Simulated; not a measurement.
# O3ZrCa, a composed functional: a self-consistent calculation at fixed positions

Program: an electronic-structure code (development build), plane waves with its own PAW datasets. The cell matches entry 1542029 of the Crystallography Open Database, at 0.981 times its volume per atom.

## Input

Lengths are in Å, energies in eV and positions fractional. Keys for the starting density, mixing and convergence are left out.

```yaml
crystal:
  lattice:
    - [3.99424, 0.0, 0.0]
    - [0.0, 3.99424, 0.0]
    - [0.0, 0.0, 3.99424]
  atoms:
    - { symbol: O, position: [0.5, 0.5, 0.0] }
    - { symbol: O, position: [0.0, 0.5, 0.5] }
    - { symbol: O, position: [0.5, 0.0, 0.5] }
    - { symbol: Zr, position: [0.5, 0.5, 0.5] }
    - { symbol: Ca, position: [0.0, 0.0, 0.0] }
kpoints:
  mp_grid: { grid: [5, 5, 5], shift: [0.0, 0.0, 0.0] }
magnetization:
  spin_polarized: false
scf:
  occupations: { method: cold, width: 0.0158 }
  lower_state_search: "off"
hamiltonian:
  pseudopotentials: { kind: paw }
  xc: { exchange: { rpbe: 0.23, pbe: 0.77 }, correlation: pbe }
basis:
  ecutwfc: 420
```

## Result

- Free energy: -7714.4766 eV per cell, -1542.8953 eV per atom (its zero depends on the PAW datasets)
- Energy extrapolated to zero smearing: -7714.4766 eV per cell
- Valence electrons: 40
- k-points at the start of the run: 10
- Spin: not polarised

Electrons near each atom are the smooth valence density's integral over a sphere (radii in Å: O 0.95, Zr 1.40, Ca 1.40). The spheres may overlap, only waves up to 11 Å⁻¹ are summed, and the values aren't ionic charges.

| Atom | Electrons |
|---|---|
| O 1 | 5.81 |
| O 2 | 5.81 |
| O 3 | 5.81 |
| Zr 4 | 11.11 |
| Ca 5 | 8.30 |

Long-wave Fourier components of the smooth valence density, as its integral over the cell times exp(-iG·r), in electrons:

| h k l | d, Å | Re | Im |
|---|---|---|---|
| 0 0 1 | 3.994 | -6.14 | 0.00 |
| 0 1 0 | 3.994 | -6.14 | 0.00 |
| 1 0 0 | 3.994 | -6.14 | 0.00 |
| 0 1 1 | 2.824 | 6.43 | 0.00 |
| 0 1 -1 | 2.824 | 6.43 | 0.00 |
| 1 0 1 | 2.824 | 6.43 | 0.00 |
| 1 0 -1 | 2.824 | 6.43 | 0.00 |
| 1 1 0 | 2.824 | 6.43 | 0.00 |
| 1 -1 0 | 2.824 | 6.43 | 0.00 |
| 1 1 1 | 2.306 | 11.1 | 0.00 |
| 1 1 -1 | 2.306 | 11.1 | 0.00 |
| 1 -1 1 | 2.306 | 11.1 | 0.00 |
| 1 -1 -1 | 2.306 | 11.1 | 0.00 |
| 0 0 2 | 1.997 | 16.0 | 0.00 |

This state isn't known to be the ground state.
